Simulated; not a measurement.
# Ir2Mo6, LDA with spin-orbit coupling: a self-consistent calculation at fixed positions

Program: an electronic-structure code (development build), plane waves with its own PAW datasets. The cell is a known structure type with other elements put in, at an estimated volume. It was generated, and needn't be a real material.

## Input

Lengths are in Å, energies in eV and positions fractional. Keys for the starting density, mixing and convergence are left out.

```yaml
crystal:
  lattice:
    - [4.90723267, 0.0, 0.0]
    - [0.0, 4.90723267, 0.0]
    - [0.0, 0.0, 4.90723267]
  atoms:
    - { symbol: Ir, position: [0.0, 0.0, 0.0], spin: 1, spin_axis: [0.0, 0.0, 1.0] }
    - { symbol: Ir, position: [0.5, 0.5, 0.5], spin: 1, spin_axis: [0.0, 0.0, 1.0] }
    - { symbol: Mo, position: [0.25, 0.0, 0.5], spin: 2, spin_axis: [0.0, 0.0, 1.0] }
    - { symbol: Mo, position: [0.5, 0.75, 0.0], spin: 2, spin_axis: [0.0, 0.0, 1.0] }
    - { symbol: Mo, position: [0.75, 0.0, 0.5], spin: 2, spin_axis: [0.0, 0.0, 1.0] }
    - { symbol: Mo, position: [0.5, 0.25, 0.0], spin: 2, spin_axis: [0.0, 0.0, 1.0] }
    - { symbol: Mo, position: [0.0, 0.5, 0.75], spin: 2, spin_axis: [0.0, 0.0, 1.0] }
    - { symbol: Mo, position: [0.0, 0.5, 0.25], spin: 2, spin_axis: [0.0, 0.0, 1.0] }
kpoints:
  mp_grid: { grid: [4, 4, 4], shift: [0.5, 0.5, 0.5] }
magnetization:
  noncollinear: true
  spin_orbit: true
scf:
  occupations: { method: fermi_dirac }
hamiltonian:
  pseudopotentials: { kind: paw_fr }
  xc: lda
basis:
  ecutwfc: 420
```

## Result

- Free energy: -52453.3240 eV per cell, -6556.6655 eV per atom (its zero depends on the PAW datasets)
- Energy extrapolated to zero smearing: -52453.2052 eV per cell
- Valence electrons: 118
- k-points at the start of the run: 6
- Spin: spinor wavefunctions, with every site's spin moment under 0.01 μB

Electrons near each atom are the smooth valence density's integral over a sphere (radii in Å: Ir 1.40, Mo 1.40). The spheres may overlap, only waves up to 11 Å⁻¹ are summed, and the values aren't ionic charges.

| Atom | Electrons |
|---|---|
| Ir 1 | 16.32 |
| Ir 2 | 16.32 |
| Mo 3 | 13.04 |
| Mo 4 | 13.04 |
| Mo 5 | 13.04 |
| Mo 6 | 13.04 |
| Mo 7 | 13.04 |
| Mo 8 | 13.04 |

Long-wave Fourier components of the smooth valence density, as its integral over the cell times exp(-iG·r), in electrons:

| h k l | d, Å | Re | Im |
|---|---|---|---|
| 0 1 1 | 3.470 | 4.82 | 0.00 |
| 0 1 -1 | 3.470 | 4.82 | 0.00 |
| 1 0 1 | 3.470 | 4.82 | 0.00 |
| 1 0 -1 | 3.470 | 4.82 | 0.00 |
| 1 1 0 | 3.470 | 4.82 | 0.00 |
| 1 -1 0 | 3.470 | 4.82 | 0.00 |
| 0 0 2 | 2.454 | 27.9 | 0.00 |
| 0 2 0 | 2.454 | 27.9 | 0.00 |
| 2 0 0 | 2.454 | 27.9 | 0.00 |
| 0 1 2 | 2.195 | 20.3 | 0.00 |
| 0 1 -2 | 2.195 | 20.3 | 0.00 |
| 0 2 1 | 2.195 | -20.3 | 0.00 |
| 0 2 -1 | 2.195 | -20.3 | 0.00 |
| 1 0 2 | 2.195 | -20.3 | 0.00 |

This state isn't known to be the ground state.
